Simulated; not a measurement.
# AgHg2AuBe8Fe4, PBE: a self-consistent calculation at fixed positions

Program: an electronic-structure code (development build), plane waves with its own PAW datasets. The cell is a stack of two films. It was generated, and needn't be a real material.

## Input

Lengths are in Å, energies in eV and positions fractional. Keys for the starting density, mixing and convergence are left out.

```yaml
crystal:
  lattice:
    - [4.47357, -0.002559, 0.00048]
    - [-0.003875, 6.776318, -0.004737]
    - [0.000699, -0.004557, 6.517419]
  atoms:
    - { symbol: Ag, position: [0.188329, 0.483669, 0.182623] }
    - { symbol: Hg, position: [0.699904, 0.729504, 0.190032] }
    - { symbol: Hg, position: [0.709228, 0.23225, 0.196222] }
    - { symbol: Au, position: [0.183931, 0.979147, 0.195791] }
    - { symbol: Be, position: [0.720239, 0.576889, 0.843352] }
    - { symbol: Be, position: [0.217545, 0.075977, 0.487962] }
    - { symbol: Be, position: [0.487012, 0.576232, 0.590856] }
    - { symbol: Be, position: [0.742499, 0.073598, 0.498777] }
    - { symbol: Be, position: [0.248475, 0.570419, 0.85111] }
    - { symbol: Be, position: [0.978738, 0.076064, 0.753879] }
    - { symbol: Be, position: [0.976192, 0.329033, 0.919799] }
    - { symbol: Be, position: [0.967659, 0.830895, 0.925794] }
    - { symbol: Fe, position: [0.973363, 0.391787, 0.586476] }
    - { symbol: Fe, position: [0.489838, 0.882393, 0.769957] }
    - { symbol: Fe, position: [0.968436, 0.757088, 0.578094] }
    - { symbol: Fe, position: [0.478797, 0.270854, 0.767501] }
kpoints:
  mp_grid: { grid: [4, 3, 3], shift: [0.0, 0.5, 0.5] }
magnetization:
  spin_polarized: false
scf:
  occupations: { method: fermi_dirac }
  lower_state_search: "off"
hamiltonian:
  pseudopotentials: { kind: paw }
  xc: pbe
basis:
  ecutwfc: 420
```

## Result

- Free energy: -67024.8611 eV per cell, -4189.0538 eV per atom (its zero depends on the PAW datasets)
- Energy extrapolated to zero smearing: -67024.5853 eV per cell
- Valence electrons: 158
- k-points at the start of the run: 19
- Spin: not polarised

Electrons near each atom are the smooth valence density's integral over a sphere (radii in Å: Ag 1.40, Hg 1.40, Au 1.40, Be 1.31, Fe 1.40). The spheres may overlap, only waves up to 11 Å⁻¹ are summed, and the values aren't ionic charges.

| Atom | Electrons |
|---|---|
| Ag 1 | 18.24 |
| Hg 2 | 18.78 |
| Hg 3 | 18.80 |
| Au 4 | 18.07 |
| Be 5 | 2.51 |
| Be 6 | 2.57 |
| Be 7 | 2.10 |
| Be 8 | 2.28 |
| Be 9 | 2.49 |
| Be 10 | 2.40 |
| Be 11 | 2.57 |
| Be 12 | 2.57 |
| Fe 13 | 15.78 |
| Fe 14 | 15.67 |
| Fe 15 | 15.72 |
| Fe 16 | 15.69 |

Long-wave Fourier components of the smooth valence density, as its integral over the cell times exp(-iG·r), in electrons:

| h k l | d, Å | Re | Im |
|---|---|---|---|
| 0 1 0 | 6.776 | -2.46 | 1.17 |
| 0 0 1 | 6.517 | 3.20 | -14.8 |
| 0 1 -1 | 4.701 | 3.73 | -5.02 |
| 0 1 1 | 4.694 | 7.44 | -1.37 |
| 1 0 0 | 4.474 | 5.06 | 5.06 |
| 1 -1 0 | 3.735 | -13.0 | -7.91 |
| 1 1 0 | 3.731 | -16.5 | 5.80 |
| 1 0 1 | 3.689 | -19.4 | -18.0 |
| 1 0 -1 | 3.688 | -23.2 | 10.1 |
| 0 2 0 | 3.388 | -19.0 | 25.5 |
| 0 0 2 | 3.259 | -48.6 | -48.3 |
| 1 -1 1 | 3.242 | 11.6 | -2.58 |
| 1 -1 -1 | 3.240 | -1.36 | 14.8 |
| 1 1 -1 | 3.239 | 10.0 | 11.6 |

This state isn't known to be the ground state.
